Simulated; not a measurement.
# Ca4Ga4Pt4, r2SCAN: a self-consistent calculation at fixed positions

Program: an electronic-structure code (development build), plane waves with its own PAW datasets. The cell is a slab in vacuum. It was generated, and needn't be a real material.

## Input

Lengths are in Å, energies in eV and positions fractional. Keys for the starting density, mixing and convergence are left out.

```yaml
crystal:
  lattice:
    - [8.350842, 0.0, 0.0]
    - [-2.354432, -8.531596, 0.0]
    - [0.0, 0.0, 19.56573547]
  atoms:
    - { symbol: Ca, position: [0.121537, 0.590079, 0.51263018] }
    - { symbol: Ca, position: [0.503603, 0.186807, 0.43443294] }
    - { symbol: Ca, position: [0.548932, 0.797728, 0.44957594] }
    - { symbol: Ca, position: [0.123458, 0.18926, 0.56272885] }
    - { symbol: Ga, position: [0.335735, 0.897748, 0.56556706] }
    - { symbol: Ga, position: [0.439458, 0.439961, 0.53692647] }
    - { symbol: Ga, position: [0.809715, 0.264794, 0.53065568] }
    - { symbol: Ga, position: [0.935717, 0.858953, 0.51003198] }
    - { symbol: Pt, position: [0.306295, 0.429373, 0.43577714] }
    - { symbol: Pt, position: [0.210226, 0.875071, 0.44878585] }
    - { symbol: Pt, position: [0.842362, 0.04774, 0.45279993] }
    - { symbol: Pt, position: [0.756546, 0.537362, 0.47568196] }
kpoints:
  mp_grid: { grid: [3, 2, 1], shift: [0.5, 0.5, 0.0] }
magnetization:
  spin_polarized: false
scf:
  occupations: { method: fermi_dirac }
  lower_state_search: "off"
hamiltonian:
  pseudopotentials: { kind: paw }
  xc: r2scan
efield:
  axis: 3
  dipole_correction: true
basis:
  ecutwfc: 500
```

## Result

- Free energy: -72593.9915 eV per cell, -6049.4993 eV per atom (its zero depends on the PAW datasets)
- Energy extrapolated to zero smearing: -72593.8910 eV per cell
- Valence electrons: 164
- k-points at the start of the run: 3
- Spin: not polarised

Electrons near each atom are the smooth valence density's integral over a sphere (radii in Å: Ca 1.40, Ga 1.40, Pt 1.40). The spheres may overlap, only waves up to 11 Å⁻¹ are summed, and the values aren't ionic charges.

| Atom | Electrons |
|---|---|
| Ca 1 | 8.50 |
| Ca 2 | 8.33 |
| Ca 3 | 8.36 |
| Ca 4 | 8.33 |
| Ga 5 | 11.81 |
| Ga 6 | 12.11 |
| Ga 7 | 11.85 |
| Ga 8 | 12.09 |
| Pt 9 | 17.01 |
| Pt 10 | 16.99 |
| Pt 11 | 17.01 |
| Pt 12 | 16.78 |

Long-wave Fourier components of the smooth valence density, as the integral over the cell of the density times exp(-iG·r), in electrons:

| h k l | d, Å | Re | Im |
|---|---|---|---|
| 0 0 1 | 19.566 | -155 | -11.6 |
| 0 0 2 | 9.783 | 129 | 20.7 |
| 0 1 0 | 8.532 | 3.12 | 0.66 |
| 1 0 0 | 8.050 | 1.75 | -9.43 |
| 0 1 1 | 7.820 | -0.12 | -1.23 |
| 0 1 -1 | 7.820 | -4.07 | -1.41 |
| 1 0 1 | 7.444 | -1.21 | 10.2 |
| 1 0 -1 | 7.444 | -4.63 | 3.67 |
| 1 -1 0 | 6.832 | 6.99 | -3.87 |
| 0 0 3 | 6.522 | -93.4 | -25.6 |
| 1 -1 1 | 6.450 | -4.84 | 0.91 |
| 1 -1 -1 | 6.450 | -8.59 | 7.60 |
| 0 1 2 | 6.430 | -4.86 | 3.47 |
| 0 1 -2 | 6.430 | 3.41 | 2.73 |

This state isn't known to be the ground state.
